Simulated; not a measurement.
# LaHg, BLYP with spin-orbit coupling: a self-consistent calculation at fixed positions

Program: an electronic-structure code (development build), plane waves with its own PAW datasets. The cell is a known structure type with other elements put in, then strained and with its atoms displaced. It was generated, and needn't be a real material.

## Input

Lengths are in Å, energies in eV and positions fractional. Keys for the starting density, mixing and convergence are left out.

```yaml
crystal:
  lattice:
    - [0.011829, 3.301272, 3.314582]
    - [3.310776, 0.026867, 3.299544]
    - [3.344454, 3.319912, -0.006812]
  atoms:
    - { symbol: La, position: [0.275647, 0.223225, 0.238741] }
    - { symbol: Hg, position: [0.024804, 0.002393, 0.986589] }
kpoints:
  mp_grid: { grid: [5, 5, 5], shift: [0.0, 0.5, 0.5] }
magnetization:
  noncollinear: true
  spin_orbit: true
scf:
  occupations: { method: fermi_dirac }
hamiltonian:
  pseudopotentials: { kind: paw_fr }
  xc: blyp
basis:
  ecutwfc: 420
```

## Result

- Free energy: -20155.9221 eV per cell, -10077.9611 eV per atom (its zero depends on the PAW datasets)
- Energy extrapolated to zero smearing: -20155.8693 eV per cell
- Valence electrons: 31
- k-points at the start of the run: 63
- Spin: spinor wavefunctions, with every site's spin moment under 0.01 μB

Electrons near each atom are the smooth valence density's integral over a sphere (radii in Å: La 1.40, Hg 1.40). The spheres may overlap, only waves up to 11 Å⁻¹ are summed, and the values aren't ionic charges.

| Atom | Electrons |
|---|---|
| La 1 | 8.31 |
| Hg 2 | 18.88 |

Long-wave Fourier components of the smooth valence density, as its integral over the cell times exp(-iG·r), in electrons:

| h k l | d, Å | Re | Im |
|---|---|---|---|
| 0 0 1 | 3.844 | 15.2 | -4.34 |
| 1 1 1 | 3.834 | 14.4 | 4.26 |
| 1 0 0 | 3.816 | 13.7 | -7.78 |
| 0 1 0 | 3.793 | 15.7 | -5.67 |
| 0 1 1 | 3.321 | 8.88 | -0.19 |
| 1 1 0 | 3.310 | 8.57 | -2.32 |
| 1 0 1 | 3.297 | 8.73 | -0.54 |
| 1 1 2 | 2.356 | 12.1 | 0.34 |
| 1 0 -1 | 2.353 | 11.8 | -2.86 |
| 2 1 1 | 2.339 | 11.7 | -2.50 |
| 1 2 1 | 2.337 | 11.9 | -0.37 |
| 0 1 -1 | 2.333 | 11.9 | -0.70 |
| 1 -1 0 | 2.324 | 11.7 | -2.11 |
| 0 1 2 | 2.012 | 7.17 | 2.54 |

This state isn't known to be the ground state.
